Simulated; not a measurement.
# Cu2Sc2O4, a composed functional: a self-consistent calculation at fixed positions

Program: an electronic-structure code (development build), plane waves with its own PAW datasets. The cell is disordered. It was generated, and needn't be a real material.

## Input

Lengths are in Å, energies in eV and positions fractional. Keys for the starting density, mixing and convergence are left out.

```yaml
crystal:
  lattice:
    - [4.901103, 0.254515, 0.829629]
    - [-0.231539, 4.971582, 0.730183]
    - [1.063723, 0.140132, 4.763008]
  atoms:
    - { symbol: Cu, position: [0.3136, 0.389233, 0.657479] }
    - { symbol: Cu, position: [0.698597, 0.011184, 0.340639] }
    - { symbol: Sc, position: [0.027942, 0.890314, 0.713618] }
    - { symbol: Sc, position: [0.973731, 0.511331, 0.298105] }
    - { symbol: O, position: [0.629715, 0.583748, 0.785541] }
    - { symbol: O, position: [0.536582, 0.341612, 0.109481] }
    - { symbol: O, position: [0.228731, 0.127202, 0.10861] }
    - { symbol: O, position: [0.460036, 0.969748, 0.820555] }
kpoints:
  mp_grid: { grid: [4, 4, 4], shift: [0.5, 0.0, 0.0] }
magnetization:
  spin_polarized: false
scf:
  occupations: { method: fermi_dirac, width: 0.0573 }
  lower_state_search: "off"
hamiltonian:
  pseudopotentials: { kind: paw }
  xc: { exchange: { slater: 0.53, rpbe: 0.47 }, correlation: vwn5 }
basis:
  ecutwfc: 420
```

## Result

- Free energy: -19712.4351 eV per cell, -2464.0544 eV per atom (its zero depends on the PAW datasets)
- Energy extrapolated to zero smearing: -19712.4120 eV per cell
- Valence electrons: 84
- k-points at the start of the run: 32
- Spin: not polarised

Electrons near each atom are the smooth valence density's integral over a sphere (radii in Å: Cu 1.40, Sc 1.40, O 0.95). The spheres may overlap, only waves up to 11 Å⁻¹ are summed, and the values aren't ionic charges.

| Atom | Electrons |
|---|---|
| Cu 1 | 18.40 |
| Cu 2 | 18.41 |
| Sc 3 | 9.35 |
| Sc 4 | 9.36 |
| O 5 | 5.44 |
| O 6 | 5.41 |
| O 7 | 5.43 |
| O 8 | 5.44 |

Long-wave Fourier components of the smooth valence density, as its integral over the cell times exp(-iG·r), in electrons:

| h k l | d, Å | Re | Im |
|---|---|---|---|
| 0 1 0 | 4.963 | 3.36 | -10.7 |
| 1 0 0 | 4.604 | -8.63 | -1.12 |
| 0 0 1 | 4.460 | -11.0 | 3.32 |
| 1 0 1 | 4.064 | 19.1 | -8.69 |
| 0 1 1 | 3.619 | -3.67 | -11.3 |
| 1 -1 0 | 3.434 | 10.8 | 5.66 |
| 1 1 1 | 3.341 | 6.40 | -10.3 |
| 1 1 0 | 3.319 | -11.8 | 24.9 |
| 0 1 -1 | 3.080 | 4.66 | 11.4 |
| 1 -1 1 | 2.979 | 5.79 | 7.03 |
| 1 0 -1 | 2.728 | -22.5 | 2.55 |
| 1 -1 -1 | 2.520 | -6.11 | -33.1 |
| 0 2 0 | 2.481 | 25.4 | 13.4 |
| 2 0 1 | 2.461 | -1.33 | 0.93 |

This state isn't known to be the ground state.
